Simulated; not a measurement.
# Br8Ga2Pd, PBE: a self-consistent calculation at fixed positions

Program: an electronic-structure code (development build), plane waves with its own PAW datasets. The cell is a known structure type with other elements put in, then strained and with its atoms displaced. It was generated, and needn't be a real material.

## Input

Lengths are in Å, energies in eV and positions fractional. Keys for the starting density, mixing and convergence are left out.

```yaml
crystal:
  lattice:
    - [6.30129, 3.912939, -0.011959]
    - [6.324409, -3.950018, -0.014152]
    - [0.671501, -0.003873, -7.052977]
  atoms:
    - { symbol: Br, position: [0.161565, 0.164769, 0.345943] }
    - { symbol: Br, position: [0.842489, 0.849203, 0.64815] }
    - { symbol: Br, position: [0.33854, 0.891295, 0.857889] }
    - { symbol: Br, position: [0.113387, 0.668998, 0.143939] }
    - { symbol: Br, position: [0.657273, 0.102909, 0.145487] }
    - { symbol: Br, position: [0.890723, 0.33767, 0.847474] }
    - { symbol: Br, position: [0.389032, 0.390537, 0.6782] }
    - { symbol: Br, position: [0.614136, 0.622469, 0.324] }
    - { symbol: Ga, position: [0.214119, 0.214174, 0.660422] }
    - { symbol: Ga, position: [0.795946, 0.783416, 0.339314] }
    - { symbol: Pd, position: [0.001692, 0.001175, 0.998992] }
kpoints:
  mp_grid: { grid: [3, 3, 3], shift: [0.5, 0.0, 0.0] }
magnetization:
  spin_polarized: false
scf:
  occupations: { method: fermi_dirac }
  lower_state_search: "off"
hamiltonian:
  pseudopotentials: { kind: paw }
  xc: pbe
basis:
  ecutwfc: 420
```

## Result

- Free energy: -36811.6730 eV per cell, -3346.5157 eV per atom (its zero depends on the PAW datasets)
- Energy extrapolated to zero smearing: -36811.6724 eV per cell
- Valence electrons: 100
- k-points at the start of the run: 14
- Spin: not polarised

Electrons near each atom are the smooth valence density's integral over a sphere (radii in Å: Br 1.40, Ga 1.40, Pd 1.40). The spheres may overlap, only waves up to 11 Å⁻¹ are summed, and the values aren't ionic charges.

| Atom | Electrons |
|---|---|
| Br 1 | 6.06 |
| Br 2 | 6.06 |
| Br 3 | 6.10 |
| Br 4 | 6.11 |
| Br 5 | 6.08 |
| Br 6 | 6.09 |
| Br 7 | 6.12 |
| Br 8 | 6.17 |
| Ga 9 | 12.12 |
| Ga 10 | 12.22 |
| Pd 11 | 17.34 |

Long-wave Fourier components of the smooth valence density, as its integral over the cell times exp(-iG·r), in electrons:

| h k l | d, Å | Re | Im |
|---|---|---|---|
| 0 0 1 | 7.052 | 5.88 | 0.11 |
| 0 1 0 | 6.683 | 22.3 | 0.27 |
| 1 0 0 | 6.648 | 22.3 | -0.53 |
| 1 1 0 | 6.283 | -4.70 | 0.38 |
| 0 1 1 | 4.982 | 33.9 | -0.07 |
| 1 0 1 | 4.965 | 31.9 | -0.72 |
| 1 1 1 | 4.934 | 36.2 | 0.25 |
| 0 1 -1 | 4.729 | -4.78 | 0.28 |
| 1 0 -1 | 4.719 | -4.77 | -0.31 |
| 1 1 -1 | 4.481 | 20.2 | -1.33 |
| 1 -1 0 | 3.931 | 35.0 | -0.35 |
| 1 2 0 | 3.706 | -4.37 | 0.87 |
| 2 1 0 | 3.688 | -4.16 | 0.02 |
| 0 0 2 | 3.526 | -6.02 | 0.06 |

This state isn't known to be the ground state.
